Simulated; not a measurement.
# Se6Ti4, a composed functional: a self-consistent calculation at fixed positions

Program: an electronic-structure code (development build), plane waves with its own PAW datasets. The cell is a known structure type with other elements put in, at an estimated volume. It was generated, and needn't be a real material.

## Input

Lengths are in Å, energies in eV and positions fractional. Keys for the starting density, mixing and convergence are left out.

```yaml
crystal:
  lattice:
    - [3.33290726, 4.60254357, 0.0]
    - [3.33290726, -4.60254357, 0.0]
    - [0.0, 0.0, -6.8929472]
  atoms:
    - { symbol: Se, position: [0.0629, 0.3855, 0.1508] }
    - { symbol: Se, position: [0.9371, 0.6145, 0.6508] }
    - { symbol: Se, position: [0.6145, 0.9371, 0.1508] }
    - { symbol: Se, position: [0.3855, 0.0629, 0.6508] }
    - { symbol: Ti, position: [0.57, 0.43, 0.3167] }
    - { symbol: Ti, position: [0.43, 0.57, 0.8167] }
    - { symbol: Ti, position: [0.1049, 0.8951, 0.0391] }
    - { symbol: Ti, position: [0.8951, 0.1049, 0.5391] }
    - { symbol: Se, position: [0.7947, 0.2053, 0.0] }
    - { symbol: Se, position: [0.2053, 0.7947, 0.5] }
kpoints:
  mp_grid: { grid: [4, 4, 3], shift: [0.5, 0.5, 0.5] }
magnetization:
  spin_polarized: false
scf:
  occupations: { method: cold, width: 0.0158 }
  lower_state_search: "off"
hamiltonian:
  pseudopotentials: { kind: paw }
  xc: { exchange: { rpbe: 0.27, rpw86: 0.73 }, correlation: lda }
basis:
  ecutwfc: 420
```

## Result

- Free energy: -43337.4032 eV per cell, -4333.7403 eV per atom (its zero depends on the PAW datasets)
- Energy extrapolated to zero smearing: -43337.4032 eV per cell
- Valence electrons: 144
- k-points at the start of the run: 12
- Spin: not polarised

Electrons near each atom are the smooth valence density's integral over a sphere (radii in Å: Se 1.40, Ti 1.40). The spheres may overlap, only waves up to 11 Å⁻¹ are summed, and the values aren't ionic charges.

| Atom | Electrons |
|---|---|
| Se 1 | 15.95 |
| Se 2 | 15.95 |
| Se 3 | 15.95 |
| Se 4 | 15.95 |
| Ti 5 | 10.61 |
| Ti 6 | 10.61 |
| Ti 7 | 10.61 |
| Ti 8 | 10.61 |
| Se 9 | 16.80 |
| Se 10 | 16.80 |

Long-wave Fourier components of the smooth valence density, as its integral over the cell times exp(-iG·r), in electrons:

| h k l | d, Å | Re | Im |
|---|---|---|---|
| 0 1 0 | 5.399 | 10.2 | 0.00 |
| 1 0 0 | 5.399 | 10.2 | 0.00 |
| 1 -1 0 | 4.603 | -29.2 | 0.00 |
| 0 1 1 | 4.250 | -10.1 | -15.0 |
| 0 1 -1 | 4.250 | 10.1 | -15.0 |
| 1 0 1 | 4.250 | 10.1 | 15.0 |
| 1 0 -1 | 4.250 | -10.1 | 15.0 |
| 1 -1 1 | 3.828 | 19.9 | 28.4 |
| 1 -1 -1 | 3.828 | -19.9 | 28.4 |
| 0 0 2 | 3.446 | 12.0 | -40.4 |
| 1 1 0 | 3.333 | 10.8 | 0.00 |
| 0 1 2 | 2.905 | 23.2 | -18.3 |
| 0 1 -2 | 2.905 | 23.2 | 18.3 |
| 1 0 2 | 2.905 | 23.2 | -18.3 |

This state isn't known to be the ground state.
